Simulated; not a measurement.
# MoO6, a composed functional: a self-consistent calculation at fixed positions

Program: an electronic-structure code (development build), plane waves with its own PAW datasets. The system is an isolated atom, molecule or cluster in a periodic box.

## Input

Lengths are in Å, energies in eV and positions fractional. Keys for the starting density, mixing and convergence are left out.

```yaml
crystal:
  lattice:
    - [12.247136, 0.0, 0.0]
    - [0.0, 12.264339, 0.0]
    - [0.0, 0.0, 13.311515]
  atoms:
    - { symbol: Mo, position: [0.50016613, 0.499790075, 0.495380679], spin: 2 }
    - { symbol: O, position: [0.467940451, 0.530564305, 0.650201608] }
    - { symbol: O, position: [0.619801201, 0.388335273, 0.537446586] }
    - { symbol: O, position: [0.526604407, 0.482272484, 0.349798392] }
    - { symbol: O, position: [0.380198799, 0.616941864, 0.46379327] }
    - { symbol: O, position: [0.61486532, 0.620334507, 0.499220108] }
    - { symbol: O, position: [0.380673535, 0.379665493, 0.495644275] }
kpoints:
  mp_grid: { grid: [1, 1, 1], shift: [0.0, 0.0, 0.0] }
magnetization:
  spin_polarized: true
scf:
  occupations: { method: gaussian, width: 0.0578 }
hamiltonian:
  pseudopotentials: { kind: paw }
  xc: { exchange: r2scan, correlation: pbe }
basis:
  ecutwfc: 500
```

## Result

- Free energy: -8359.5049 eV per cell, -1194.2150 eV per atom (its zero depends on the PAW datasets)
- Energy extrapolated to zero smearing: -8359.5049 eV per cell
- Valence electrons: 50
- k-points at the start of the run: 1
- Spin: collinear
- Total spin moment of the cell: about -6.0 μB

Electrons near each atom are the smooth valence density's integral over a sphere (radii in Å: Mo 1.40, O 0.95). The spheres may overlap, only waves up to 11 Å⁻¹ are summed, and the values aren't ionic charges. The spin moments are the program's own, from other spheres that don't overlap.

| Atom | Electrons | Spin moment, μB |
|---|---|---|
| Mo 1 | 12.63 | 0.64 |
| O 2 | 5.26 | -1.17 |
| O 3 | 5.29 | -1.05 |
| O 4 | 5.35 | -0.89 |
| O 5 | 5.28 | -1.11 |
| O 6 | 5.31 | -1.04 |
| O 7 | 5.29 | -1.06 |

Long-wave Fourier components of the smooth valence density, as its integral over the cell times exp(-iG·r), in electrons:

| h k l | d, Å | Re | Im |
|---|---|---|---|
| 0 0 1 | 13.312 | -43.6 | -0.53 |
| 0 1 0 | 12.264 | -42.3 | 0.60 |
| 1 0 0 | 12.247 | -42.1 | -0.31 |
| 0 1 1 | 9.020 | 36.5 | 0.10 |
| 0 1 -1 | 9.020 | 36.0 | -0.90 |
| 1 0 1 | 9.013 | 35.9 | 0.73 |
| 1 0 -1 | 9.013 | 36.3 | -0.27 |
| 1 1 0 | 8.666 | 36.6 | -0.45 |
| 1 -1 0 | 8.666 | 36.1 | 0.78 |
| 1 1 1 | 7.263 | -30.7 | 0.02 |
| 1 1 -1 | 7.263 | -30.5 | 0.64 |
| 1 -1 1 | 7.263 | -31.2 | -1.20 |
| 1 -1 -1 | 7.263 | -30.3 | 0.16 |
| 0 0 2 | 6.656 | 29.6 | 0.97 |

This state isn't known to be the ground state.
